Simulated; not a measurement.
# CClH3, r2SCAN: a self-consistent calculation at fixed positions

Program: an electronic-structure code (development build), plane waves with its own PAW datasets. The system is an isolated atom, molecule or cluster in a periodic box.

## Input

Lengths are in Å, energies in eV and positions fractional. Keys for the starting density, mixing and convergence are left out.

```yaml
crystal:
  lattice:
    - [12.941119, 0.0, 0.0]
    - [0.0, 12.334326, 0.0]
    - [0.0, 0.0, 12.422505]
  atoms:
    - { symbol: C, position: [0.551718512, 0.515367932, 0.502461499] }
    - { symbol: Cl, position: [0.413903973, 0.510012069, 0.484823099] }
    - { symbol: H, position: [0.571050007, 0.565733809, 0.568816361] }
    - { symbol: H, position: [0.586096027, 0.542451369, 0.431183639] }
    - { symbol: H, position: [0.577721862, 0.434266191, 0.518658967] }
kpoints:
  mp_grid: { grid: [1, 1, 1], shift: [0.0, 0.0, 0.0] }
magnetization:
  spin_polarized: false
scf:
  occupations: { method: fermi_dirac }
  lower_state_search: "off"
hamiltonian:
  pseudopotentials: { kind: paw }
  xc: r2scan
basis:
  ecutwfc: 500
```

## Result

- Free energy: -1384.2287 eV per cell, -276.8457 eV per atom (its zero depends on the PAW datasets)
- Energy extrapolated to zero smearing: -1384.2287 eV per cell
- Valence electrons: 14
- k-points at the start of the run: 1
- Spin: not polarised

Electrons near each atom are the smooth valence density's integral over a sphere (radii in Å: C 1.06, Cl 1.28, H 0.66). The spheres may overlap, only waves up to 11 Å⁻¹ are summed, and the values aren't ionic charges.

| Atom | Electrons |
|---|---|
| C 1 | 4.56 |
| Cl 2 | 6.33 |
| H 3 | 0.91 |
| H 4 | 0.94 |
| H 5 | 0.90 |

Long-wave Fourier components of the smooth valence density, as its integral over the cell times exp(-iG·r), in electrons:

| h k l | d, Å | Re | Im |
|---|---|---|---|
| 1 0 0 | 12.941 | -12.0 | -1.03 |
| 0 0 1 | 12.422 | -13.3 | -0.49 |
| 0 1 0 | 12.334 | -13.3 | 1.04 |
| 1 0 1 | 8.962 | 11.1 | 1.38 |
| 1 0 -1 | 8.962 | 11.8 | 0.62 |
| 1 1 0 | 8.928 | 11.4 | 0.11 |
| 1 -1 0 | 8.928 | 11.4 | 1.92 |
| 0 1 1 | 8.753 | 12.6 | -0.48 |
| 0 1 -1 | 8.753 | 12.6 | -1.44 |
| 1 1 1 | 7.250 | -10.5 | -0.55 |
| 1 1 -1 | 7.250 | -11.2 | 0.25 |
| 1 -1 1 | 7.250 | -10.5 | -2.18 |
| 1 -1 -1 | 7.250 | -11.2 | -1.45 |
| 2 0 0 | 6.471 | 7.14 | 1.17 |

This state isn't known to be the ground state.
